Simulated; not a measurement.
# Sb2Tm2, PBE +U: a self-consistent calculation at fixed positions

Program: an electronic-structure code (development build), plane waves with its own PAW datasets. The cell is strained, with displaced atoms. It was generated, and needn't be a real material.

## Input

Lengths are in Å, energies in eV and positions fractional. Keys for the starting density, mixing and convergence are left out.

```yaml
crystal:
  lattice:
    - [-3.051558, 0.029831, 3.050153]
    - [3.015651, -0.050652, 3.014246]
    - [-0.080483, 6.078369, -0.020821]
  atoms:
    - { symbol: Sb, position: [0.01867, 0.993966, 0.975665] }
    - { symbol: Sb, position: [0.509868, 0.478336, 0.509227] }
    - { symbol: Tm, position: [0.991746, 0.994306, 0.491147], spin: 2.0 }
    - { symbol: Tm, position: [0.492244, 0.506935, 0.993593], spin: -2.0 }
kpoints:
  mp_grid: { grid: [4, 4, 3], shift: [0.0, 0.0, 0.5] }
magnetization:
  spin_polarized: true
scf:
  occupations: { method: fermi_dirac, width: 0.0147 }
hamiltonian:
  pseudopotentials: { kind: paw }
  xc: pbe
  hubbard:
    projectors: all-electron-ortho-atomic
    sites: [{ species: Tm, l: f, u_eff: 4.06 }]
basis:
  ecutwfc: 420
```

## Result

- Free energy: -38794.1948 eV per cell, -9698.5487 eV per atom (its zero depends on the PAW datasets)
- Energy extrapolated to zero smearing: -38794.1904 eV per cell
- Valence electrons: 76
- k-points at the start of the run: 26
- Spin: collinear
- Total spin moment of the cell: about 0.0 μB

Electrons near each atom are the smooth valence density's integral over a sphere (radii in Å: Sb 1.40, Tm 1.40). The spheres may overlap, only waves up to 11 Å⁻¹ are summed, and the values aren't ionic charges. The spin moments are the program's own, from other spheres that don't overlap.

| Atom | Electrons | Spin moment, μB |
|---|---|---|
| Sb 1 | 13.32 | 0.00 |
| Sb 2 | 13.33 | -0.01 |
| Tm 3 | 20.80 | 1.64 |
| Tm 4 | 20.80 | -1.64 |

Long-wave Fourier components of the smooth valence density, as its integral over the cell times exp(-iG·r), in electrons:

| h k l | d, Å | Re | Im |
|---|---|---|---|
| 0 0 1 | 6.077 | -0.12 | 2.43 |
| 1 0 0 | 4.314 | -0.06 | -0.57 |
| 0 1 0 | 4.263 | 0.10 | 0.36 |
| 1 0 1 | 3.541 | -13.8 | -4.22 |
| 0 1 -1 | 3.529 | -14.1 | 2.57 |
| 1 0 -1 | 3.495 | -14.2 | -2.82 |
| 0 1 1 | 3.452 | -13.9 | 1.20 |
| 0 0 2 | 3.038 | 48.9 | 4.69 |
| 1 -1 0 | 3.033 | 49.1 | -1.47 |
| 1 1 0 | 3.032 | 49.3 | 1.40 |
| 1 -1 1 | 2.743 | 0.17 | 2.97 |
| 1 1 -1 | 2.721 | -0.15 | -3.95 |
| 1 1 1 | 2.705 | 0.12 | -0.95 |
| 1 -1 -1 | 2.685 | -0.31 | 0.01 |

This state isn't known to be the ground state. An open f shell has many self-consistent states, and a run often ends in a higher one.
